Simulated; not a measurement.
# Sc2Al2O2C2, BLYP: a self-consistent calculation at fixed positions

Program: an electronic-structure code (development build), plane waves with its own PAW datasets. The cell is strained, with displaced atoms. It was generated, and needn't be a real material.

## Input

Lengths are in Å, energies in eV and positions fractional. Keys for the starting density, mixing and convergence are left out.

```yaml
crystal:
  lattice:
    - [1.586109, 2.811948, -0.00797]
    - [-1.640477, 2.843337, -0.011281]
    - [0.028319, -1.919321, 9.955845]
  atoms:
    - { symbol: Sc, position: [0.966439, 0.033689, 0.009985] }
    - { symbol: Sc, position: [0.46754, 0.483175, 0.494126] }
    - { symbol: Al, position: [0.722378, 0.720607, 0.229287] }
    - { symbol: Al, position: [0.226298, 0.267604, 0.754426] }
    - { symbol: O, position: [0.215191, 0.164077, 0.596409] }
    - { symbol: O, position: [0.851673, 0.766521, 0.404416] }
    - { symbol: C, position: [0.634054, 0.639692, 0.85881] }
    - { symbol: C, position: [0.427012, 0.436746, 0.161409] }
kpoints:
  mp_grid: { grid: [6, 6, 2], shift: [0.5, 0.0, 0.0] }
magnetization:
  spin_polarized: false
scf:
  occupations: { method: gaussian, width: 0.1766 }
  lower_state_search: "off"
hamiltonian:
  pseudopotentials: { kind: paw }
  xc: blyp
basis:
  ecutwfc: 420
```

## Result

- Free energy: -7013.3882 eV per cell, -876.6735 eV per atom (its zero depends on the PAW datasets)
- Energy extrapolated to zero smearing: -7013.3807 eV per cell
- Valence electrons: 48
- k-points at the start of the run: 36
- Spin: not polarised

Electrons near each atom are the smooth valence density's integral over a sphere (radii in Å: Sc 1.40, Al 1.40, O 0.95, C 1.06). The spheres may overlap, only waves up to 11 Å⁻¹ are summed, and the values aren't ionic charges.

| Atom | Electrons |
|---|---|
| Sc 1 | 9.81 |
| Sc 2 | 10.32 |
| Al 3 | 3.76 |
| Al 4 | 3.75 |
| O 5 | 5.95 |
| O 6 | 5.92 |
| C 7 | 3.83 |
| C 8 | 4.10 |

Long-wave Fourier components of the smooth valence density, as its integral over the cell times exp(-iG·r), in electrons:

| h k l | d, Å | Re | Im |
|---|---|---|---|
| 0 0 1 | 9.949 | -4.63 | -1.26 |
| 0 0 2 | 4.975 | 15.6 | -0.50 |
| 0 0 3 | 3.316 | -3.65 | -1.08 |
| 1 1 -1 | 2.816 | -0.55 | 0.00 |
| 0 1 0 | 2.812 | -1.29 | -0.42 |
| 0 1 -1 | 2.779 | 4.35 | -2.10 |
| 1 1 0 | 2.774 | 5.86 | 1.06 |
| 1 0 0 | 2.767 | -0.16 | -0.01 |
| 1 0 -1 | 2.733 | 3.66 | 3.93 |
| 1 1 -2 | 2.650 | 10.7 | 3.50 |
| 0 1 1 | 2.638 | 9.91 | 1.14 |
| 1 0 1 | 2.603 | 8.91 | 3.06 |
| 0 1 -2 | 2.559 | 11.4 | 0.71 |
| 1 1 1 | 2.548 | 11.7 | -4.19 |

This state isn't known to be the ground state.
